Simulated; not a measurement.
# PtI2O2, PBE: a self-consistent calculation at fixed positions

Program: an electronic-structure code (development build), plane waves with its own PAW datasets. The cell is a known structure type with other elements put in, then strained and with its atoms displaced. It was generated, and needn't be a real material.

## Input

Lengths are in Å, energies in eV and positions fractional. Keys for the starting density, mixing and convergence are left out.

```yaml
crystal:
  lattice:
    - [-0.00429, 3.810318, 0.007377]
    - [3.661666, -0.004118, 0.003722]
    - [1.820431, 1.887394, -8.0847]
  atoms:
    - { symbol: Pt, position: [0.981574, 0.029355, 0.990975] }
    - { symbol: I, position: [0.208553, 0.139496, 0.701465] }
    - { symbol: I, position: [0.801561, 0.84845, 0.314251] }
    - { symbol: O, position: [0.475458, 0.962513, 0.030521] }
    - { symbol: O, position: [0.971812, 0.533915, 0.993935] }
kpoints:
  mp_grid: { grid: [5, 5, 3], shift: [0.0, 0.5, 0.0] }
magnetization:
  spin_polarized: false
scf:
  occupations: { method: methfessel_paxton, width: 0.0239 }
  lower_state_search: "off"
hamiltonian:
  pseudopotentials: { kind: paw }
  xc: pbe
basis:
  ecutwfc: 420
```

## Result

- Free energy: -28676.7869 eV per cell, -5735.3574 eV per atom (its zero depends on the PAW datasets)
- Energy extrapolated to zero smearing: -28676.7866 eV per cell
- Valence electrons: 64
- k-points at the start of the run: 38
- Spin: not polarised

Electrons near each atom are the smooth valence density's integral over a sphere (radii in Å: Pt 1.40, I 1.40, O 0.95). The spheres may overlap, only waves up to 11 Å⁻¹ are summed, and the values aren't ionic charges.

| Atom | Electrons |
|---|---|
| Pt 1 | 18.08 |
| I 2 | 15.17 |
| I 3 | 15.02 |
| O 4 | 5.69 |
| O 5 | 5.83 |

Long-wave Fourier components of the smooth valence density, as its integral over the cell times exp(-iG·r), in electrons:

| h k l | d, Å | Re | Im |
|---|---|---|---|
| 0 0 1 | 8.090 | 17.1 | 0.56 |
| 0 0 2 | 4.045 | 3.97 | 1.83 |
| 1 0 0 | 3.712 | 19.1 | 1.29 |
| 1 0 1 | 3.706 | 30.8 | 1.86 |
| 0 1 0 | 3.573 | 25.9 | 0.49 |
| 0 1 1 | 3.570 | 24.3 | -0.66 |
| 1 0 -1 | 3.118 | -9.67 | -0.72 |
| 1 0 2 | 3.106 | -6.75 | 6.97 |
| 0 1 -1 | 3.032 | -9.22 | -1.34 |
| 0 1 2 | 3.027 | -9.18 | 0.47 |
| 0 0 3 | 2.697 | 32.7 | -2.55 |
| 1 -1 0 | 2.643 | 17.9 | 0.46 |
| 1 1 1 | 2.637 | 18.6 | -1.68 |
| 1 -1 -1 | 2.513 | -9.96 | 0.58 |

This state isn't known to be the ground state.
